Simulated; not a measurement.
# CrF6Rb2Na, a composed functional: a self-consistent calculation at fixed positions

Program: an electronic-structure code (development build), plane waves with its own PAW datasets. The cell is a known structure type with other elements put in, at an estimated volume. It was generated, and needn't be a real material.

## Input

Lengths are in Å, energies in eV and positions fractional. Keys for the starting density, mixing and convergence are left out.

```yaml
crystal:
  lattice:
    - [0.0, 4.24425, 4.24425]
    - [4.24425, 0.0, 4.24425]
    - [4.24425, 4.24425, 0.0]
  atoms:
    - { symbol: Cr, position: [0.0, 0.0, 0.0] }
    - { symbol: F, position: [0.7707, 0.2293, 0.2293] }
    - { symbol: F, position: [0.2293, 0.7707, 0.2293] }
    - { symbol: F, position: [0.2293, 0.7707, 0.7707] }
    - { symbol: F, position: [0.7707, 0.2293, 0.7707] }
    - { symbol: F, position: [0.2293, 0.2293, 0.7707] }
    - { symbol: F, position: [0.7707, 0.7707, 0.2293] }
    - { symbol: Rb, position: [0.25, 0.25, 0.25] }
    - { symbol: Rb, position: [0.75, 0.75, 0.75] }
    - { symbol: Na, position: [0.5, 0.5, 0.5] }
kpoints:
  mp_grid: { grid: [4, 4, 4], shift: [0.0, 0.0, 0.0] }
magnetization:
  spin_polarized: false
scf:
  occupations: { method: fermi_dirac, width: 0.0115 }
  lower_state_search: "off"
hamiltonian:
  pseudopotentials: { kind: paw }
  xc: { exchange: slater, correlation: none }
total_charge: 2
basis:
  ecutwfc: 420
```

## Result

- Free energy: -15547.0074 eV per cell, -1554.7007 eV per atom (its zero depends on the PAW datasets)
- Energy extrapolated to zero smearing: -15547.0010 eV per cell
- Valence electrons: 81
- k-points at the start of the run: 8
- Spin: not polarised

Electrons near each atom are the smooth valence density's integral over a sphere (radii in Å: Cr 1.40, F 0.96, Rb 1.40, Na 1.40). The spheres may overlap, only waves up to 11 Å⁻¹ are summed, and the values aren't ionic charges.

| Atom | Electrons |
|---|---|
| Cr 1 | 13.72 |
| F 2 | 6.53 |
| F 3 | 6.53 |
| F 4 | 6.53 |
| F 5 | 6.53 |
| F 6 | 6.53 |
| F 7 | 6.53 |
| Rb 8 | 7.37 |
| Rb 9 | 7.37 |
| Na 10 | 8.34 |

Long-wave Fourier components of the smooth valence density, as its integral over the cell times exp(-iG·r), in electrons:

| h k l | d, Å | Re | Im |
|---|---|---|---|
| 0 0 1 | 4.901 | 8.55 | 0.00 |
| 0 1 0 | 4.901 | 8.55 | 0.00 |
| 1 0 0 | 4.901 | 8.55 | 0.00 |
| 1 1 1 | 4.901 | 8.55 | 0.00 |
| 0 1 1 | 4.244 | 19.2 | 0.00 |
| 1 0 1 | 4.244 | 19.2 | 0.00 |
| 1 1 0 | 4.244 | 19.2 | 0.00 |
| 0 1 -1 | 3.001 | 13.9 | 0.00 |
| 1 0 -1 | 3.001 | 13.9 | 0.00 |
| 1 1 2 | 3.001 | 13.9 | 0.00 |
| 1 2 1 | 3.001 | 13.9 | 0.00 |
| 1 -1 0 | 3.001 | 13.9 | 0.00 |
| 2 1 1 | 3.001 | 13.9 | 0.00 |
| 0 1 2 | 2.559 | 0.64 | 0.00 |

This state isn't known to be the ground state.
